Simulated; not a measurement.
# O7SrAl2B2, PBE: a self-consistent calculation at fixed positions

Program: an electronic-structure code (development build), plane waves with its own PAW datasets. The cell is strained, with displaced atoms. It was generated, and needn't be a real material.

## Input

Lengths are in Å, energies in eV and positions fractional. Keys for the starting density, mixing and convergence are left out.

```yaml
crystal:
  lattice:
    - [2.531338, 4.317881, 0.009355]
    - [-2.499373, 4.299426, 0.010701]
    - [-0.012845, -2.853593, 8.101507]
  atoms:
    - { symbol: O, position: [0.499906, 0.505823, 0.493799] }
    - { symbol: O, position: [0.333715, 0.955568, 0.795182] }
    - { symbol: O, position: [0.503622, 0.321361, 0.782867] }
    - { symbol: O, position: [0.951099, 0.527545, 0.792398] }
    - { symbol: O, position: [0.48926, 0.032396, 0.210183] }
    - { symbol: O, position: [0.045658, 0.682958, 0.215347] }
    - { symbol: O, position: [0.67548, 0.494455, 0.21548] }
    - { symbol: Sr, position: [0.983409, 0.001091, 0.99873] }
    - { symbol: Al, position: [0.590201, 0.56063, 0.711942] }
    - { symbol: Al, position: [0.420387, 0.440652, 0.290744] }
    - { symbol: B, position: [0.726222, 0.749817, 0.214912] }
    - { symbol: B, position: [0.258236, 0.267229, 0.791507] }
kpoints:
  mp_grid: { grid: [4, 4, 3], shift: [0.5, 0.0, 0.0] }
magnetization:
  spin_polarized: false
scf:
  occupations: { method: fermi_dirac }
  lower_state_search: "off"
hamiltonian:
  pseudopotentials: { kind: paw }
  xc: pbe
basis:
  ecutwfc: 420
```

## Result

- Free energy: -8918.8955 eV per cell, -743.2413 eV per atom (its zero depends on the PAW datasets)
- Energy extrapolated to zero smearing: -8918.8955 eV per cell
- Valence electrons: 64
- k-points at the start of the run: 24
- Spin: not polarised

Electrons near each atom are the smooth valence density's integral over a sphere (radii in Å: O 0.95, Sr 1.40, Al 1.40, B 1.15). The spheres may overlap, only waves up to 11 Å⁻¹ are summed, and the values aren't ionic charges.

| Atom | Electrons |
|---|---|
| O 1 | 5.85 |
| O 2 | 5.89 |
| O 3 | 5.92 |
| O 4 | 5.92 |
| O 5 | 5.96 |
| O 6 | 5.90 |
| O 7 | 5.92 |
| Sr 8 | 7.97 |
| Al 9 | 4.49 |
| Al 10 | 4.80 |
| B 11 | 5.06 |
| B 12 | 4.77 |

Long-wave Fourier components of the smooth valence density, as its integral over the cell times exp(-iG·r), in electrons:

| h k l | d, Å | Re | Im |
|---|---|---|---|
| 0 0 1 | 8.108 | 11.0 | -0.34 |
| 1 0 0 | 4.292 | -6.89 | 0.73 |
| 0 1 0 | 4.266 | -6.02 | 1.40 |
| 1 1 -1 | 4.239 | -5.79 | 1.37 |
| 1 0 -1 | 4.101 | 3.04 | 0.31 |
| 0 1 -1 | 4.076 | 2.96 | 0.13 |
| 1 1 0 | 4.067 | 2.11 | 0.58 |
| 0 0 2 | 4.054 | -21.0 | 1.33 |
| 1 0 1 | 3.546 | 16.9 | 0.35 |
| 0 1 1 | 3.532 | 17.9 | 0.12 |
| 1 1 -2 | 3.508 | 17.0 | 0.03 |
| 1 0 -2 | 3.243 | 1.76 | 0.14 |
| 1 1 1 | 3.233 | -0.08 | -0.43 |
| 0 1 -2 | 3.230 | 2.01 | -0.22 |

This state isn't known to be the ground state.
